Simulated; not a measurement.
# Ir3Ce, r2SCAN0: a self-consistent calculation at fixed positions

Program: an electronic-structure code (development build), plane waves with its own PAW datasets. The cell is a known structure type with other elements put in, then strained and with its atoms displaced. It was generated, and needn't be a real material.

## Input

Lengths are in Å, energies in eV and positions fractional. Keys for the starting density, mixing and convergence are left out.

```yaml
crystal:
  lattice:
    - [-0.0825, 3.73422, 3.662326]
    - [3.664754, -5.0e-06, 3.579832]
    - [3.633679, 3.620651, 0.03107]
  atoms:
    - { symbol: Ir, position: [0.24721, 0.281676, 0.315167] }
    - { symbol: Ir, position: [0.790989, 0.743327, 0.730581] }
    - { symbol: Ir, position: [0.469924, 0.496796, 0.531539] }
    - { symbol: Ce, position: [0.986897, 0.051268, 0.009814] }
kpoints:
  mp_grid: { grid: [3, 3, 3], shift: [0, 0, 0] }
magnetization:
  spin_polarized: false
scf:
  occupations: { method: cold, width: 0.1248 }
hamiltonian:
  pseudopotentials: { kind: paw }
  xc: r2scan0
basis:
  ecutwfc: 500
```

## Result

The hybrid ran on the mesh above. Its free energy and density were then corrected to a 4×4×4 mesh, by adding the change that an r2SCAN run showed between the two meshes.

- Free energy: -42418.2882 eV per cell, -10604.5720 eV per atom (its zero depends on the PAW datasets)
- Valence electrons: 63
- k-points at the start of the run: 14
- Spin: not polarised

Electrons near each atom are the smooth valence density's integral over a sphere (radii in Å: Ir 1.40, Ce 1.40). The spheres may overlap, only waves up to 11 Å⁻¹ are summed, and the values aren't ionic charges.

| Atom | Electrons |
|---|---|
| Ir 1 | 15.66 |
| Ir 2 | 15.65 |
| Ir 3 | 15.50 |
| Ce 4 | 9.09 |

Long-wave Fourier components of the smooth valence density, as its integral over the cell times exp(-iG·r), in electrons:

| h k l | d, Å | Re | Im |
|---|---|---|---|
| 1 0 0 | 4.330 | -2.11 | -2.28 |
| 1 1 1 | 4.204 | -0.21 | -4.34 |
| 0 1 0 | 4.200 | -9.40 | -2.23 |
| 0 0 1 | 4.155 | -12.4 | 3.10 |
| 0 1 1 | 3.689 | -4.29 | 0.50 |
| 1 0 1 | 3.675 | -4.89 | 6.24 |
| 1 1 0 | 3.604 | -5.86 | 5.65 |
| 1 -1 0 | 2.644 | 28.4 | 2.06 |
| 2 1 1 | 2.614 | 27.0 | -6.59 |
| 1 0 -1 | 2.595 | 26.5 | 3.98 |
| 1 1 2 | 2.565 | 23.9 | -9.45 |
| 1 2 1 | 2.561 | 25.1 | -7.93 |
| 0 1 -1 | 2.534 | 26.8 | 2.04 |
| 2 0 1 | 2.254 | -4.70 | -1.05 |

This state isn't known to be the ground state.
